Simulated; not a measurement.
# O4ClBi2Dy, PBE: a self-consistent calculation at fixed positions

Program: an electronic-structure code (development build), plane waves with its own PAW datasets. The cell is strained, with displaced atoms. It was generated, and needn't be a real material.

## Input

Lengths are in Å, energies in eV and positions fractional. Keys for the starting density, mixing and convergence are left out.

```yaml
crystal:
  lattice:
    - [3.718444, -0.105152, 0.012563]
    - [-0.105152, 3.739834, -0.097887]
    - [0.028978, -0.22579, 8.383247]
  atoms:
    - { symbol: O, position: [0.506936, 0.020118, 0.829442], spin: 0.0 }
    - { symbol: O, position: [0.009815, 0.486848, 0.843185], spin: 0.0 }
    - { symbol: O, position: [0.48231, 0.005559, 0.172989], spin: 0.0 }
    - { symbol: O, position: [0.968562, 0.508547, 0.166003], spin: 0.0 }
    - { symbol: Cl, position: [0.981857, 0.965758, 0.505977], spin: 0.0 }
    - { symbol: Bi, position: [0.504076, 0.503807, 0.723561], spin: 0.0 }
    - { symbol: Bi, position: [0.508735, 0.499077, 0.297086], spin: 0.0 }
    - { symbol: Dy, position: [0.982838, 0.990502, 0.007464], spin: 5.0 }
kpoints:
  mp_grid: { grid: [5, 5, 2], shift: [0.5, 0.5, 0.0] }
magnetization:
  spin_polarized: true
scf:
  occupations: { method: fermi_dirac }
hamiltonian:
  pseudopotentials: { kind: paw }
  xc: pbe
basis:
  ecutwfc: 420
```

## Result

- Free energy: -38751.5071 eV per cell, -4843.9384 eV per atom (its zero depends on the PAW datasets)
- Energy extrapolated to zero smearing: -38751.4140 eV per cell
- Valence electrons: 81
- k-points at the start of the run: 26
- Spin: collinear
- Total spin moment of the cell: about 5.0 μB

Electrons near each atom are the smooth valence density's integral over a sphere (radii in Å: O 0.95, Cl 1.28, Bi 1.40, Dy 1.40). The spheres may overlap, only waves up to 11 Å⁻¹ are summed, and the values aren't ionic charges. The spin moments are the program's own, from other spheres that don't overlap.

| Atom | Electrons | Spin moment, μB |
|---|---|---|
| O 1 | 5.83 | 0.02 |
| O 2 | 5.81 | 0.02 |
| O 3 | 5.80 | 0.02 |
| O 4 | 5.81 | 0.02 |
| Cl 5 | 6.26 | 0.00 |
| Bi 6 | 13.11 | 0.00 |
| Bi 7 | 13.01 | 0.00 |
| Dy 8 | 17.99 | 4.84 |

Long-wave Fourier components of the smooth valence density, as its integral over the cell times exp(-iG·r), in electrons:

| h k l | d, Å | Re | Im |
|---|---|---|---|
| 0 0 1 | 8.374 | 17.5 | -0.43 |
| 0 0 2 | 4.187 | -8.63 | 0.91 |
| 0 1 0 | 3.731 | -0.19 | 1.05 |
| 1 0 0 | 3.714 | -0.20 | 3.14 |
| 0 1 -1 | 3.477 | 12.7 | 0.09 |
| 1 0 1 | 3.401 | 14.9 | 0.17 |
| 1 0 -1 | 3.389 | 13.5 | 1.84 |
| 0 1 1 | 3.343 | 13.8 | -1.22 |
| 0 1 -2 | 2.862 | 26.4 | 4.94 |
| 0 0 3 | 2.792 | 0.67 | -2.19 |
| 1 0 2 | 2.785 | 29.2 | -1.79 |
| 1 0 -2 | 2.772 | 28.1 | 3.78 |
| 0 1 2 | 2.716 | 27.0 | -1.47 |
| 1 -1 0 | 2.709 | 11.9 | -1.58 |

This state isn't known to be the ground state. An open f shell has many self-consistent states, and a run often ends in a higher one.
